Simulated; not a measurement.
# TlCs2F6Bi, a composed functional: a self-consistent calculation at fixed positions

Program: an electronic-structure code (development build), plane waves with its own PAW datasets. The cell is strained, with displaced atoms. It was generated, and needn't be a real material.

## Input

Lengths are in Å, energies in eV and positions fractional. Keys for the starting density, mixing and convergence are left out.

```yaml
crystal:
  lattice:
    - [-0.055236, 4.846853, 4.840085]
    - [4.659414, -0.079631, 4.86448]
    - [4.600846, 4.812682, -0.021064]
  atoms:
    - { symbol: Tl, position: [0.554829, 0.491095, 0.488933] }
    - { symbol: Cs, position: [0.23708, 0.232107, 0.332546] }
    - { symbol: Cs, position: [0.683144, 0.750763, 0.808755] }
    - { symbol: F, position: [0.735937, 0.240469, 0.256923] }
    - { symbol: F, position: [0.241709, 0.824857, 0.213176] }
    - { symbol: F, position: [0.193464, 0.797271, 0.806448] }
    - { symbol: F, position: [0.751797, 0.244493, 0.776997] }
    - { symbol: F, position: [0.201597, 0.307969, 0.798678] }
    - { symbol: F, position: [0.770834, 0.785632, 0.25052] }
    - { symbol: Bi, position: [0.976472, 0.030912, 0.003419] }
kpoints:
  mp_grid: { grid: [3, 3, 3], shift: [0.5, 0.0, 0.0] }
magnetization:
  spin_polarized: false
scf:
  occupations: { method: gaussian, width: 0.0364 }
  lower_state_search: "off"
hamiltonian:
  pseudopotentials: { kind: paw }
  xc: { exchange: r2scan, correlation: pbesol }
basis:
  ecutwfc: 500
```

## Result

- Free energy: -40166.1448 eV per cell, -4016.6145 eV per atom (its zero depends on the PAW datasets)
- Energy extrapolated to zero smearing: -40166.1448 eV per cell
- Valence electrons: 88
- k-points at the start of the run: 14
- Spin: not polarised

Electrons near each atom are the smooth valence density's integral over a sphere (radii in Å: Tl 1.40, Cs 1.40, F 0.96, Bi 1.40). The spheres may overlap, only waves up to 11 Å⁻¹ are summed, and the values aren't ionic charges.

| Atom | Electrons |
|---|---|
| Tl 1 | 11.24 |
| Cs 2 | 6.68 |
| Cs 3 | 6.69 |
| F 4 | 6.78 |
| F 5 | 6.72 |
| F 6 | 6.79 |
| F 7 | 6.76 |
| F 8 | 6.70 |
| F 9 | 6.74 |
| Bi 10 | 12.78 |

Long-wave Fourier components of the smooth valence density, as its integral over the cell times exp(-iG·r), in electrons:

| h k l | d, Å | Re | Im |
|---|---|---|---|
| 0 1 0 | 5.598 | 6.50 | -3.51 |
| 1 0 0 | 5.561 | 4.77 | 5.23 |
| 0 0 1 | 5.506 | 7.15 | -1.18 |
| 1 1 1 | 5.475 | 6.00 | 0.83 |
| 1 0 1 | 4.868 | 23.2 | -0.40 |
| 1 1 0 | 4.863 | 22.7 | -5.26 |
| 0 1 1 | 4.657 | 22.7 | -1.19 |
| 0 1 -1 | 3.457 | 13.1 | 7.16 |
| 2 1 1 | 3.425 | 11.4 | 3.63 |
| 1 -1 0 | 3.406 | 11.6 | -0.80 |
| 1 2 1 | 3.364 | 13.9 | 0.96 |
| 1 0 -1 | 3.362 | 12.0 | -4.36 |
| 1 1 2 | 3.326 | 10.2 | -6.78 |
| 1 -1 1 | 2.951 | -5.60 | 3.65 |

This state isn't known to be the ground state.
